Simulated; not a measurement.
# F3RbCa, HSE06: a self-consistent calculation at fixed positions

Program: an electronic-structure code (development build), plane waves with its own PAW datasets. The cell is a known structure type with other elements put in, at an estimated volume, with no exact symmetry. It was generated, and needn't be a real material.

## Input

Lengths are in Å, energies in eV and positions fractional. Keys for the starting density, mixing and convergence are left out.

```yaml
crystal:
  lattice:
    - [4.52944652, 0.08202889, -0.01817441]
    - [0.08202889, 4.54403476, 0.01689048]
    - [-0.01817441, 0.01689048, 4.51237463]
  atoms:
    - { symbol: F, position: [0.980062, 0.500442, 0.502948] }
    - { symbol: F, position: [0.495406, 0.012306, 0.504189] }
    - { symbol: F, position: [0.499151, 0.494925, 0.0108] }
    - { symbol: Rb, position: [0.996241, 0.989399, 0.990394] }
    - { symbol: Ca, position: [0.507029, 0.504254, 0.507179] }
kpoints:
  mp_grid: { grid: [2, 2, 2], shift: [0, 0, 0] }
magnetization:
  spin_polarized: false
scf:
  occupations: { method: fermi_dirac }
hamiltonian:
  pseudopotentials: { kind: paw }
  xc: hse06
basis:
  ecutwfc: 420
```

## Result

The hybrid ran on the mesh above. Its free energy and density were then corrected to a 4×4×4 mesh, by adding the change that a PBE run showed between the two meshes.

- Free energy: -7520.9721 eV per cell, -1504.1944 eV per atom (its zero depends on the PAW datasets)
- Valence electrons: 40
- k-points at the start of the run: 8
- Spin: not polarised

Electrons near each atom are the smooth valence density's integral over a sphere (radii in Å: F 0.96, Rb 1.40, Ca 1.40). The spheres may overlap, only waves up to 11 Å⁻¹ are summed, and the values aren't ionic charges.

| Atom | Electrons |
|---|---|
| F 1 | 6.75 |
| F 2 | 6.75 |
| F 3 | 6.75 |
| Rb 4 | 7.44 |
| Ca 5 | 8.61 |

Long-wave Fourier components of the smooth valence density, as the integral over the cell of the density times exp(-iG·r), in electrons:

| h k l | d, Å | Re | Im |
|---|---|---|---|
| 0 1 0 | 4.542 | -7.72 | -0.10 |
| 1 0 0 | 4.527 | -7.73 | 1.06 |
| 0 0 1 | 4.512 | -7.70 | 0.54 |
| 1 1 0 | 3.266 | 4.81 | -0.23 |
| 0 1 1 | 3.213 | 4.67 | 0.83 |
| 1 0 -1 | 3.209 | 4.75 | -1.10 |
| 0 1 -1 | 3.189 | 4.68 | -0.05 |
| 1 0 1 | 3.183 | 4.64 | -0.39 |
| 1 -1 0 | 3.150 | 4.65 | -1.79 |
| 1 1 -1 | 2.646 | 13.9 | 1.39 |
| 1 1 1 | 2.645 | 13.9 | 1.10 |
| 1 -1 -1 | 2.596 | 13.6 | 1.14 |
| 1 -1 1 | 2.570 | 13.5 | 0.84 |
| 0 2 0 | 2.271 | 20.5 | -0.34 |

This state isn't known to be the ground state.
